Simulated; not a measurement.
# Bi2O4KEr, PBE: a self-consistent calculation at fixed positions

Program: an electronic-structure code (development build), plane waves with its own PAW datasets. The cell is a known structure type with other elements put in, then strained and with its atoms displaced. It was generated, and needn't be a real material.

## Input

Lengths are in Å, energies in eV and positions fractional. Keys for the starting density, mixing and convergence are left out.

```yaml
crystal:
  lattice:
    - [3.946216, 0.001872, 0.006289]
    - [0.001872, 3.958613, -0.004785]
    - [0.014896, -0.011334, 9.369622]
  atoms:
    - { symbol: Bi, position: [0.437719, 0.481323, 0.738942] }
    - { symbol: Bi, position: [0.46487, 0.558817, 0.278624] }
    - { symbol: O, position: [0.442067, 0.996874, 0.850914] }
    - { symbol: O, position: [0.019013, 0.498462, 0.852742] }
    - { symbol: O, position: [0.503868, 0.940131, 0.155442] }
    - { symbol: O, position: [0.035946, 0.48092, 0.146852] }
    - { symbol: K, position: [0.958387, 0.978061, 0.491428] }
    - { symbol: Er, position: [0.001157, 0.004516, 0.982162] }
kpoints:
  mp_grid: { grid: [5, 5, 2], shift: [0.5, 0.5, 0.5] }
magnetization:
  spin_polarized: false
scf:
  occupations: { method: fermi_dirac }
  lower_state_search: "off"
hamiltonian:
  pseudopotentials: { kind: paw }
  xc: pbe
basis:
  ecutwfc: 420
```

## Result

- Free energy: -40686.7510 eV per cell, -5085.8439 eV per atom (its zero depends on the PAW datasets)
- Energy extrapolated to zero smearing: -40686.4254 eV per cell
- Valence electrons: 85
- k-points at the start of the run: 25
- Spin: not polarised

Electrons near each atom are the smooth valence density's integral over a sphere (radii in Å: Bi 1.40, O 0.95, K 1.40, Er 1.40). The spheres may overlap, only waves up to 11 Å⁻¹ are summed, and the values aren't ionic charges.

| Atom | Electrons |
|---|---|
| Bi 1 | 13.00 |
| Bi 2 | 13.08 |
| O 3 | 5.71 |
| O 4 | 5.76 |
| O 5 | 5.71 |
| O 6 | 5.61 |
| K 7 | 7.91 |
| Er 8 | 20.07 |

Long-wave Fourier components of the smooth valence density, as its integral over the cell times exp(-iG·r), in electrons:

| h k l | d, Å | Re | Im |
|---|---|---|---|
| 0 0 1 | 9.370 | 22.8 | 1.89 |
| 0 0 2 | 4.685 | -3.63 | 7.16 |
| 0 1 0 | 3.959 | 3.40 | 4.11 |
| 1 0 0 | 3.946 | 4.05 | -7.98 |
| 0 1 -1 | 3.650 | 6.86 | -2.02 |
| 0 1 1 | 3.643 | 17.8 | -0.14 |
| 1 0 1 | 3.641 | 16.1 | -0.68 |
| 1 0 -1 | 3.633 | 10.5 | -5.29 |
| 0 0 3 | 3.123 | -2.64 | 3.58 |
| 0 1 -2 | 3.027 | 33.6 | -4.53 |
| 1 0 2 | 3.023 | 35.3 | 8.81 |
| 0 1 2 | 3.020 | 33.3 | 0.78 |
| 1 0 -2 | 3.013 | 32.7 | 4.19 |
| 1 1 0 | 2.796 | 15.1 | 1.60 |

This state isn't known to be the ground state.
